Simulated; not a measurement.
# Pt3Ge3Lu3, HSE06: a self-consistent calculation at fixed positions

Program: an electronic-structure code (development build), plane waves with its own PAW datasets. The cell is a known structure type with other elements put in, at an estimated volume. It was generated, and needn't be a real material.

## Input

Lengths are in Å, energies in eV and positions fractional. Keys for the starting density, mixing and convergence are left out.

```yaml
crystal:
  lattice:
    - [7.132545, 0.0, 0.0]
    - [-3.566273, 6.17697, 0.0]
    - [0.0, 0.0, 4.308429]
  atoms:
    - { symbol: Pt, position: [0.2347, 0.0, 0.5] }
    - { symbol: Pt, position: [0.7653, 0.7653, 0.5] }
    - { symbol: Pt, position: [0.0, 0.2347, 0.5] }
    - { symbol: Ge, position: [0.3333, 0.6667, 0.5] }
    - { symbol: Ge, position: [0.6667, 0.3333, 0.5] }
    - { symbol: Lu, position: [0.57873, 0.0, 0.0] }
    - { symbol: Lu, position: [0.42127, 0.42127, 0.0] }
    - { symbol: Lu, position: [0.0, 0.57873, 0.0] }
    - { symbol: Ge, position: [0.0, 0.0, 0.0] }
kpoints:
  mp_grid: { grid: [2, 2, 3], shift: [0, 0, 0] }
magnetization:
  spin_polarized: false
scf:
  occupations: { method: fermi_dirac }
hamiltonian:
  pseudopotentials: { kind: paw }
  xc: hse06
basis:
  ecutwfc: 420
```

## Result

The hybrid ran on the mesh above. Its free energy and density were then corrected to a 3×3×4 mesh, by adding the change that a PBE run showed between the two meshes.

- Free energy: -94668.7218 eV per cell, -10518.7469 eV per atom (its zero depends on the PAW datasets)
- Valence electrons: 171
- k-points at the start of the run: 6
- Spin: not polarised

Electrons near each atom are the smooth valence density's integral over a sphere (radii in Å: Pt 1.40, Ge 1.40, Lu 1.40). The spheres may overlap, only waves up to 11 Å⁻¹ are summed, and the values aren't ionic charges.

| Atom | Electrons |
|---|---|
| Pt 1 | 16.86 |
| Pt 2 | 16.86 |
| Pt 3 | 16.86 |
| Ge 4 | 13.00 |
| Ge 5 | 13.00 |
| Lu 6 | 22.70 |
| Lu 7 | 22.70 |
| Lu 8 | 22.70 |
| Ge 9 | 12.96 |

Long-wave Fourier components of the smooth valence density, as the integral over the cell of the density times exp(-iG·r), in electrons:

| h k l | d, Å | Re | Im |
|---|---|---|---|
| 0 1 0 | 6.177 | 1.89 | 0.00 |
| 1 0 0 | 6.177 | 1.89 | 0.00 |
| 1 -1 0 | 6.177 | 1.87 | 0.00 |
| 0 0 1 | 4.308 | 7.31 | 0.00 |
| 1 1 0 | 3.566 | -0.81 | 10.8 |
| 1 -2 0 | 3.566 | -0.81 | 10.8 |
| 2 -1 0 | 3.566 | -0.81 | -10.8 |
| 0 1 1 | 3.534 | -7.94 | 0.00 |
| 0 1 -1 | 3.534 | -7.94 | 0.00 |
| 1 0 1 | 3.534 | -7.94 | 0.00 |
| 1 0 -1 | 3.534 | -7.94 | 0.00 |
| 1 -1 1 | 3.534 | -7.93 | 0.00 |
| 1 -1 -1 | 3.534 | -7.93 | 0.00 |
| 0 2 0 | 3.088 | 25.5 | 0.00 |

This state isn't known to be the ground state.
